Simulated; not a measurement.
# As10Mn4, PBE: a self-consistent calculation at fixed positions

Program: an electronic-structure code (development build), plane waves with its own PAW datasets. The cell is a crystal's, with a point defect. It was generated, and needn't be a real material.

## Input

Lengths are in Å, energies in eV and positions fractional. Keys for the starting density, mixing and convergence are left out.

```yaml
crystal:
  lattice:
    - [9.511022, 0.089068, -0.107775]
    - [0.089068, 9.586061, 0.105172]
    - [-0.032961, 0.032165, 2.788145]
  atoms:
    - { symbol: As, position: [0.504944, 0.992846, 0.957272] }
    - { symbol: As, position: [0.004954, 0.494965, 0.996716] }
    - { symbol: As, position: [0.209301, 0.05262, 0.030729] }
    - { symbol: As, position: [0.937382, 0.185822, 0.97275] }
    - { symbol: As, position: [0.792135, 0.934057, 0.017902] }
    - { symbol: Mn, position: [0.05904, 0.796607, 0.981824] }
    - { symbol: As, position: [0.716316, 0.440884, 0.015638] }
    - { symbol: As, position: [0.416691, 0.276537, 0.005706] }
    - { symbol: As, position: [0.302005, 0.56893, 0.06624] }
    - { symbol: As, position: [0.579227, 0.706735, 0.973307] }
    - { symbol: As, position: [0.689492, 0.173095, 0.516971] }
    - { symbol: Mn, position: [0.793168, 0.693335, 0.508657] }
    - { symbol: Mn, position: [0.328827, 0.813584, 0.484414] }
    - { symbol: Mn, position: [0.175952, 0.337672, 0.537624] }
kpoints:
  mp_grid: { grid: [2, 2, 6], shift: [0.0, 0.5, 0.0] }
magnetization:
  spin_polarized: false
scf:
  occupations: { method: fermi_dirac }
  lower_state_search: "off"
hamiltonian:
  pseudopotentials: { kind: paw }
  xc: pbe
basis:
  ecutwfc: 420
```

## Result

- Free energy: -64148.1871 eV per cell, -4582.0134 eV per atom (its zero depends on the PAW datasets)
- Energy extrapolated to zero smearing: -64147.8229 eV per cell
- Valence electrons: 210
- k-points at the start of the run: 12
- Spin: not polarised

Electrons near each atom are the smooth valence density's integral over a sphere (radii in Å: As 1.40, Mn 1.40). The spheres may overlap, only waves up to 11 Å⁻¹ are summed, and the values aren't ionic charges.

| Atom | Electrons |
|---|---|
| As 1 | 13.96 |
| As 2 | 13.92 |
| As 3 | 13.82 |
| As 4 | 13.87 |
| As 5 | 13.98 |
| Mn 6 | 14.01 |
| As 7 | 13.82 |
| As 8 | 13.86 |
| As 9 | 13.84 |
| As 10 | 14.06 |
| As 11 | 14.01 |
| Mn 12 | 14.46 |
| Mn 13 | 14.26 |
| Mn 14 | 14.33 |

Long-wave Fourier components of the smooth valence density, as its integral over the cell times exp(-iG·r), in electrons:

| h k l | d, Å | Re | Im |
|---|---|---|---|
| 0 1 0 | 9.583 | 3.54 | 4.26 |
| 1 0 0 | 9.508 | -0.39 | 1.96 |
| 1 1 0 | 6.815 | -13.0 | -1.34 |
| 1 -1 0 | 6.686 | -6.30 | 6.72 |
| 0 2 0 | 4.792 | -12.8 | -0.02 |
| 2 0 0 | 4.754 | -21.4 | 0.04 |
| 1 2 0 | 4.312 | 16.5 | 2.45 |
| 2 1 0 | 4.291 | -1.14 | 1.45 |
| 1 -2 0 | 4.246 | -9.54 | -5.59 |
| 2 -1 0 | 4.227 | 8.06 | 4.58 |
| 2 2 0 | 3.407 | -6.50 | -3.00 |
| 2 -2 0 | 3.343 | -9.78 | -4.01 |
| 0 3 0 | 3.194 | -3.91 | -7.82 |
| 3 0 0 | 3.169 | 9.77 | -11.4 |

This state isn't known to be the ground state.
